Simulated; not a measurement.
# RbScS2, HSE06: a self-consistent calculation at fixed positions

Program: an electronic-structure code (development build), plane waves with its own PAW datasets. The cell is strained, with displaced atoms. It was generated, and needn't be a real material.

## Input

Lengths are in Å, energies in eV and positions fractional. Keys for the starting density, mixing and convergence are left out.

```yaml
crystal:
  lattice:
    - [1.841338, 3.218097, 0.075206]
    - [-1.981937, 3.299271, 0.000481]
    - [0.194214, -2.086286, 7.535015]
  atoms:
    - { symbol: Rb, position: [0.964371, 0.024014, 0.997851] }
    - { symbol: Sc, position: [0.454352, 0.478803, 0.499129] }
    - { symbol: S, position: [0.248291, 0.231552, 0.667076] }
    - { symbol: S, position: [0.749038, 0.740916, 0.311431] }
kpoints:
  mp_grid: { grid: [4, 3, 2], shift: [0, 0, 0] }
magnetization:
  spin_polarized: false
scf:
  occupations: { method: methfessel_paxton, width: 0.0246 }
hamiltonian:
  pseudopotentials: { kind: paw }
  xc: hse06
basis:
  ecutwfc: 420
```

## Result

The hybrid ran on the mesh above. Its free energy and density were then corrected to a 6×5×3 mesh, by adding the change that a PBE run showed between the two meshes.

- Free energy: -7217.8647 eV per cell, -1804.4662 eV per atom (its zero depends on the PAW datasets)
- Valence electrons: 32
- k-points at the start of the run: 14
- Spin: not polarised

Electrons near each atom are the smooth valence density's integral over a sphere (radii in Å: Rb 1.40, Sc 1.40, S 1.32). The spheres may overlap, only waves up to 11 Å⁻¹ are summed, and the values aren't ionic charges.

| Atom | Electrons |
|---|---|
| Rb 1 | 7.50 |
| Sc 2 | 9.65 |
| S 3 | 5.54 |
| S 4 | 5.44 |

Long-wave Fourier components of the smooth valence density, as its integral over the cell times exp(-iG·r), in electrons:

| h k l | d, Å | Re | Im |
|---|---|---|---|
| 0 0 1 | 7.554 | -6.82 | -0.30 |
| 0 0 2 | 3.777 | 8.04 | -0.39 |
| 0 1 0 | 3.311 | -1.86 | -1.60 |
| 0 1 -1 | 3.240 | 5.49 | 0.01 |
| 1 0 0 | 3.221 | -1.85 | -0.87 |
| 1 1 -1 | 3.212 | 1.07 | -2.32 |
| 1 1 0 | 3.150 | 4.47 | 2.47 |
| 1 0 -1 | 3.072 | 5.27 | 3.00 |
| 1 0 1 | 2.865 | 14.1 | 3.01 |
| 0 1 1 | 2.861 | 14.2 | 0.99 |
| 1 1 -2 | 2.794 | 12.1 | 2.33 |
| 0 1 -2 | 2.728 | 1.35 | -1.53 |
| 1 1 1 | 2.675 | 0.34 | -1.76 |
| 1 0 -2 | 2.577 | 1.06 | -1.26 |

This state isn't known to be the ground state.
